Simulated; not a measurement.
# Tm2SO2, r2SCAN: a self-consistent calculation at fixed positions

Program: an electronic-structure code (development build), plane waves with its own PAW datasets. The cell is a slab in vacuum. It was generated, and needn't be a real material.

## Input

Lengths are in Å, energies in eV and positions fractional. Keys for the starting density, mixing and convergence are left out.

```yaml
crystal:
  lattice:
    - [7.526365, 0.0, 0.0]
    - [-0.946283, 3.633365, 0.0]
    - [0.0, 0.0, 10.252069]
  atoms:
    - { symbol: Tm, position: [0.363312, 0.16038, 0.110591] }
    - { symbol: Tm, position: [0.843744, 0.393265, 0.181041] }
    - { symbol: S, position: [0.004877, 0.98999, 0.006822] }
    - { symbol: O, position: [0.633912, 0.311839, 0.012869] }
    - { symbol: O, position: [0.56791, 0.274633, 0.280664] }
kpoints:
  mp_grid: { grid: [3, 5, 1], shift: [0.5, 0.0, 0.0] }
magnetization:
  spin_polarized: false
scf:
  occupations: { method: fermi_dirac }
  lower_state_search: standard
hamiltonian:
  pseudopotentials: { kind: paw }
  xc: r2scan
basis:
  ecutwfc: 500
```

## Result

- Free energy: -27887.9742 eV per cell, -5577.5948 eV per atom (its zero depends on the PAW datasets)
- Energy extrapolated to zero smearing: -27887.6577 eV per cell
- Valence electrons: 64
- k-points at the start of the run: 8
- Spin: not polarised

Electrons near each atom are the smooth valence density's integral over a sphere (radii in Å: Tm 1.40, S 1.32, O 0.95). The spheres may overlap, only waves up to 11 Å⁻¹ are summed, and the values aren't ionic charges.

| Atom | Electrons |
|---|---|
| Tm 1 | 20.81 |
| Tm 2 | 20.80 |
| S 3 | 5.14 |
| O 4 | 5.49 |
| O 5 | 5.50 |

Long-wave Fourier components of the smooth valence density, as its integral over the cell times exp(-iG·r), in electrons:

| h k l | d, Å | Re | Im |
|---|---|---|---|
| 0 0 1 | 10.252 | 36.5 | -40.3 |
| 1 0 0 | 7.283 | -6.19 | 8.43 |
| 1 0 1 | 5.938 | 5.16 | 2.74 |
| 1 0 -1 | 5.938 | -11.2 | -4.56 |
| 0 0 2 | 5.126 | -4.05 | -33.3 |
| 1 0 2 | 4.192 | -5.84 | -8.59 |
| 1 0 -2 | 4.192 | -1.36 | -12.7 |
| 2 0 0 | 3.642 | -2.76 | 23.6 |
| 1 -1 0 | 3.638 | -11.5 | -31.8 |
| 0 1 0 | 3.633 | -3.44 | -35.0 |
| 2 0 1 | 3.432 | 18.2 | 18.8 |
| 2 0 -1 | 3.432 | -23.1 | 10.7 |
| 1 -1 1 | 3.429 | -21.7 | -5.78 |
| 1 -1 -1 | 3.429 | 18.6 | -31.1 |

This state isn't known to be the ground state.
